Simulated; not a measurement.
# H, PBE: a self-consistent calculation at fixed positions

Program: an electronic-structure code (development build), plane waves with its own PAW datasets. The system is an isolated atom, molecule or cluster in a periodic box.

## Input

Lengths are in Å, energies in eV and positions fractional. Keys for the starting density, mixing and convergence are left out.

```yaml
crystal:
  lattice:
    - [5.669976, 0.0, 0.0]
    - [0.0, 5.66456, 0.0]
    - [0.0, 0.0, 8.589984]
  atoms:
    - { symbol: H, position: [0.719827, 0.60273, 0.410366] }
kpoints:
  mp_grid: { grid: [1, 1, 1], shift: [0.0, 0.0, 0.0] }
magnetization:
  spin_polarized: false
scf:
  occupations: { method: fermi_dirac }
  lower_state_search: "off"
hamiltonian:
  pseudopotentials: { kind: paw }
  xc: pbe
basis:
  ecutwfc: 420
```

## Result

- Free energy: -12.6609 eV per cell, -12.6609 eV per atom (its zero depends on the PAW datasets)
- Energy extrapolated to zero smearing: -12.5916 eV per cell
- Valence electrons: 1
- k-points at the start of the run: 1
- Spin: not polarised

Electrons near each atom are the smooth valence density's integral over a sphere (radii in Å: H 0.66). The spheres may overlap, only waves up to 11 Å⁻¹ are summed, and the values aren't ionic charges.

| Atom | Electrons |
|---|---|
| H 1 | 0.41 |

Long-wave Fourier components of the smooth valence density, as its integral over the cell times exp(-iG·r), in electrons:

| h k l | d, Å | Re | Im |
|---|---|---|---|
| 0 0 1 | 8.590 | -0.77 | -0.49 |
| 1 0 0 | 5.670 | -0.15 | 0.80 |
| 0 1 0 | 5.665 | -0.65 | 0.49 |
| 1 0 1 | 4.732 | 0.51 | -0.55 |
| 1 0 -1 | 4.732 | -0.27 | -0.70 |
| 0 1 1 | 4.729 | 0.75 | -0.06 |
| 0 1 -1 | 4.729 | 0.27 | -0.70 |
| 0 0 2 | 4.295 | 0.31 | 0.65 |
| 1 1 0 | 4.007 | -0.30 | -0.61 |
| 1 -1 0 | 4.007 | 0.50 | -0.45 |
| 1 1 1 | 3.632 | -0.07 | 0.63 |
| 1 1 -1 | 3.632 | 0.54 | 0.33 |
| 1 -1 1 | 3.632 | -0.62 | 0.11 |
| 1 -1 -1 | 3.632 | -0.17 | 0.61 |

This state isn't known to be the ground state.
